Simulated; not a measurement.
# P2Pd2Sr, PBE: a self-consistent calculation at fixed positions

Program: an electronic-structure code (development build), plane waves with its own PAW datasets. The cell is strained, with displaced atoms. It was generated, and needn't be a real material.

## Input

Lengths are in Å, energies in eV and positions fractional. Keys for the starting density, mixing and convergence are left out.

```yaml
crystal:
  lattice:
    - [-0.058013, 4.291768, 0.043365]
    - [4.313171, -0.058013, -0.015515]
    - [2.145356, 2.067188, -4.904983]
  atoms:
    - { symbol: P, position: [0.385482, 0.361494, 0.246746] }
    - { symbol: P, position: [0.630167, 0.610875, 0.790203] }
    - { symbol: Pd, position: [0.762847, 0.271491, 0.506813] }
    - { symbol: Pd, position: [0.217374, 0.776351, 0.50356] }
    - { symbol: Sr, position: [0.990542, 0.014141, 0.99085] }
kpoints:
  mp_grid: { grid: [5, 5, 4], shift: [0.0, 0.0, 0.5] }
magnetization:
  spin_polarized: false
scf:
  occupations: { method: fermi_dirac, width: 0.0844 }
  lower_state_search: "off"
hamiltonian:
  pseudopotentials: { kind: paw }
  xc: pbe
basis:
  ecutwfc: 420
```

## Result

- Free energy: -19005.2552 eV per cell, -3801.0510 eV per atom (its zero depends on the PAW datasets)
- Energy extrapolated to zero smearing: -19005.2308 eV per cell
- Valence electrons: 56
- k-points at the start of the run: 50
- Spin: not polarised

Electrons near each atom are the smooth valence density's integral over a sphere (radii in Å: P 1.39, Pd 1.40, Sr 1.40). The spheres may overlap, only waves up to 11 Å⁻¹ are summed, and the values aren't ionic charges.

| Atom | Electrons |
|---|---|
| P 1 | 4.80 |
| P 2 | 4.74 |
| Pd 3 | 17.39 |
| Pd 4 | 17.45 |
| Sr 5 | 8.12 |

Long-wave Fourier components of the smooth valence density, as its integral over the cell times exp(-iG·r), in electrons:

| h k l | d, Å | Re | Im |
|---|---|---|---|
| 0 0 1 | 4.918 | -22.2 | 1.29 |
| 1 0 0 | 3.962 | 6.08 | 0.83 |
| 0 1 1 | 3.959 | 1.56 | -0.03 |
| 0 1 0 | 3.939 | 2.59 | -0.94 |
| 1 0 1 | 3.904 | -2.45 | 1.28 |
| 1 -1 0 | 3.083 | -14.6 | -4.80 |
| 1 1 1 | 3.001 | -14.9 | 2.66 |
| 1 -1 -1 | 2.635 | 24.2 | 5.36 |
| 1 0 -1 | 2.631 | 2.58 | -0.14 |
| 0 1 2 | 2.619 | 4.89 | -0.07 |
| 0 1 -1 | 2.601 | 4.63 | -0.21 |
| 1 -1 1 | 2.590 | 23.8 | 4.33 |
| 1 0 2 | 2.580 | 8.10 | 0.33 |
| 1 1 0 | 2.572 | 23.9 | -1.89 |

This state isn't known to be the ground state.
